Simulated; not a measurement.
# Ni5Gd, r2SCAN: a self-consistent calculation at fixed positions

Program: an electronic-structure code (development build), plane waves with its own PAW datasets. The cell matches entry 1523401 of the Crystallography Open Database, at 0.979 times its volume per atom.

## Input

Lengths are in Å, energies in eV and positions fractional. Keys for the starting density, mixing and convergence are left out.

```yaml
crystal:
  lattice:
    - [4.87412608, 0.0, 0.0]
    - [-2.43706304, 4.22111829, 0.0]
    - [0.0, 0.0, 3.93683233]
  atoms:
    - { symbol: Ni, position: [0.3333, 0.6667, 0.0] }
    - { symbol: Ni, position: [0.6666, 0.3333, 0.0] }
    - { symbol: Gd, position: [0.0, 0.0, 0.0] }
    - { symbol: Ni, position: [0.5, 0.0, 0.5] }
    - { symbol: Ni, position: [0.5, 0.5, 0.5] }
    - { symbol: Ni, position: [0.0, 0.5, 0.5] }
kpoints:
  mp_grid: { grid: [4, 4, 5], shift: [0.0, 0.0, 0.5] }
magnetization:
  spin_polarized: false
scf:
  occupations: { method: fermi_dirac }
hamiltonian:
  pseudopotentials: { kind: paw }
  xc: r2scan
basis:
  ecutwfc: 500
```

## Result

- Free energy: -38565.9303 eV per cell, -6427.6550 eV per atom (its zero depends on the PAW datasets)
- Energy extrapolated to zero smearing: -38565.7186 eV per cell
- Valence electrons: 108
- k-points at the start of the run: 42 (the crystal's symmetry wasn't imposed)
- Spin: not polarised

Electrons near each atom are the smooth valence density's integral over a sphere (radii in Å: Ni 1.38, Gd 1.40). The spheres may overlap, only waves up to 11 Å⁻¹ are summed, and the values aren't ionic charges.

| Atom | Electrons |
|---|---|
| Ni 1 | 17.98 |
| Ni 2 | 17.98 |
| Gd 3 | 15.92 |
| Ni 4 | 17.98 |
| Ni 5 | 17.98 |
| Ni 6 | 17.98 |

Long-wave Fourier components of the smooth valence density, as its integral over the cell times exp(-iG·r), in electrons:

| h k l | d, Å | Re | Im |
|---|---|---|---|
| 0 1 0 | 4.221 | -17.7 | 0.00 |
| 1 0 0 | 4.221 | -17.7 | 0.00 |
| 1 -1 0 | 4.221 | -17.7 | 0.00 |
| 0 0 1 | 3.937 | -2.35 | 0.00 |
| 0 1 1 | 2.879 | 10.1 | 0.00 |
| 0 1 -1 | 2.879 | 10.1 | 0.00 |
| 1 0 1 | 2.879 | 10.1 | 0.00 |
| 1 0 -1 | 2.879 | 10.1 | 0.00 |
| 1 -1 1 | 2.879 | 10.1 | 0.00 |
| 1 -1 -1 | 2.879 | 10.1 | 0.00 |
| 1 1 0 | 2.437 | 20.6 | 0.01 |
| 1 -2 0 | 2.437 | 20.6 | 0.01 |
| 2 -1 0 | 2.437 | 20.6 | 0.02 |
| 0 2 0 | 2.111 | 28.9 | 0.00 |

This state isn't known to be the ground state.
